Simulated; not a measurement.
# S6Mn2La2, PBE: a self-consistent calculation at fixed positions

Program: an electronic-structure code (development build), plane waves with its own PAW datasets. The cell is a known structure type with other elements put in, at an estimated volume. It was generated, and needn't be a real material.

## Input

Lengths are in Å, energies in eV and positions fractional. Keys for the starting density, mixing and convergence are left out.

```yaml
crystal:
  lattice:
    - [3.804977, 0.0, 0.0]
    - [1.902488, -6.148846, 0.0]
    - [0.0, 0.0, -8.854726]
  atoms:
    - { symbol: S, position: [0.08702, 0.82596, 0.75] }
    - { symbol: S, position: [0.91298, 0.17404, 0.25] }
    - { symbol: Mn, position: [0.0, 0.0, 0.0] }
    - { symbol: Mn, position: [0.0, 0.0, 0.5] }
    - { symbol: La, position: [0.74949, 0.50102, 0.75] }
    - { symbol: La, position: [0.25051, 0.49898, 0.25] }
    - { symbol: S, position: [0.35334, 0.29332, 0.93962] }
    - { symbol: S, position: [0.64666, 0.70668, 0.43962] }
    - { symbol: S, position: [0.64666, 0.70668, 0.06038] }
    - { symbol: S, position: [0.35334, 0.29332, 0.56038] }
kpoints:
  mp_grid: { grid: [5, 3, 2], shift: [0.0, 0.0, 0.5] }
magnetization:
  spin_polarized: false
scf:
  occupations: { method: fermi_dirac }
  lower_state_search: "off"
hamiltonian:
  pseudopotentials: { kind: paw }
  xc: pbe
basis:
  ecutwfc: 420
```

## Result

- Free energy: -25719.2507 eV per cell, -2571.9251 eV per atom (its zero depends on the PAW datasets)
- Energy extrapolated to zero smearing: -25718.9810 eV per cell
- Valence electrons: 88
- k-points at the start of the run: 8
- Spin: not polarised

Electrons near each atom are the smooth valence density's integral over a sphere (radii in Å: S 1.32, Mn 1.40, La 1.40). The spheres may overlap, only waves up to 11 Å⁻¹ are summed, and the values aren't ionic charges.

| Atom | Electrons |
|---|---|
| S 1 | 5.37 |
| S 2 | 5.37 |
| Mn 3 | 14.06 |
| Mn 4 | 14.06 |
| La 5 | 8.30 |
| La 6 | 8.30 |
| S 7 | 5.30 |
| S 8 | 5.30 |
| S 9 | 5.30 |
| S 10 | 5.30 |

Long-wave Fourier components of the smooth valence density, as its integral over the cell times exp(-iG·r), in electrons:

| h k l | d, Å | Re | Im |
|---|---|---|---|
| 0 1 0 | 6.149 | 9.62 | 0.00 |
| 0 1 1 | 5.051 | -1.69 | 0.00 |
| 0 1 -1 | 5.051 | 1.69 | 0.00 |
| 0 0 2 | 4.427 | 15.2 | 0.00 |
| 1 1 0 | 3.635 | 20.3 | 0.00 |
| 1 0 0 | 3.635 | 20.3 | 0.00 |
| 0 1 2 | 3.593 | 27.3 | 0.00 |
| 0 1 -2 | 3.593 | 27.3 | 0.00 |
| 1 1 1 | 3.363 | 2.55 | 0.00 |
| 1 1 -1 | 3.363 | -2.55 | 0.00 |
| 1 0 1 | 3.363 | -2.55 | 0.00 |
| 1 0 -1 | 3.363 | 2.55 | 0.00 |
| 0 2 0 | 3.074 | 16.8 | 0.00 |
| 0 2 1 | 2.904 | -5.84 | 0.00 |

This state isn't known to be the ground state.
